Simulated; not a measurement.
# Mg2Dy2, PBE: a self-consistent calculation at fixed positions

Program: an electronic-structure code (development build), plane waves with its own PAW datasets. The cell is strained, with displaced atoms. It was generated, and needn't be a real material.

## Input

Lengths are in Å, energies in eV and positions fractional. Keys for the starting density, mixing and convergence are left out.

```yaml
crystal:
  lattice:
    - [7.842331, 0.143089, -0.168367]
    - [0.071545, 3.932321, 0.056604]
    - [-0.084183, 0.056604, 3.726537]
  atoms:
    - { symbol: Mg, position: [0.269902, 0.476081, 0.578189] }
    - { symbol: Mg, position: [0.791392, 0.417038, 0.452478] }
    - { symbol: Dy, position: [0.046835, 0.048725, 0.034672] }
    - { symbol: Dy, position: [0.516287, 0.060237, 0.034319] }
kpoints:
  mp_grid: { grid: [3, 5, 5], shift: [0.5, 0.0, 0.5] }
magnetization:
  spin_polarized: false
scf:
  occupations: { method: fermi_dirac }
  lower_state_search: "off"
hamiltonian:
  pseudopotentials: { kind: paw }
  xc: pbe
basis:
  ecutwfc: 420
```

## Result

- Free energy: -25050.9546 eV per cell, -6262.7387 eV per atom (its zero depends on the PAW datasets)
- Energy extrapolated to zero smearing: -25050.1593 eV per cell
- Valence electrons: 60
- k-points at the start of the run: 38
- Spin: not polarised

Electrons near each atom are the smooth valence density's integral over a sphere (radii in Å: Mg 1.40, Dy 1.40). The spheres may overlap, only waves up to 11 Å⁻¹ are summed, and the values aren't ionic charges.

| Atom | Electrons |
|---|---|
| Mg 1 | 9.00 |
| Mg 2 | 8.93 |
| Dy 3 | 17.90 |
| Dy 4 | 17.87 |

Long-wave Fourier components of the smooth valence density, as the integral over the cell of the density times exp(-iG·r), in electrons:

| h k l | d, Å | Re | Im |
|---|---|---|---|
| 1 0 0 | 7.832 | 0.55 | -3.72 |
| 0 1 0 | 3.929 | 13.2 | -15.2 |
| 2 0 0 | 3.916 | 12.3 | -5.33 |
| 0 0 1 | 3.723 | 13.9 | -4.82 |
| 1 1 0 | 3.566 | 0.90 | -1.18 |
| 1 -1 0 | 3.460 | -2.72 | -1.69 |
| 1 0 -1 | 3.422 | -6.64 | -1.95 |
| 1 0 1 | 3.305 | 3.51 | -3.74 |
| 2 1 0 | 2.827 | 31.4 | -16.8 |
| 2 0 -1 | 2.761 | 34.2 | -7.51 |
| 0 1 1 | 2.745 | 31.1 | -9.91 |
| 2 -1 0 | 2.723 | 32.6 | -9.69 |
| 0 1 -1 | 2.662 | 34.9 | 2.56 |
| 2 0 1 | 2.640 | 29.8 | -19.0 |

This state isn't known to be the ground state. Spin polarisation was switched off, and a magnetic state may lie much lower.
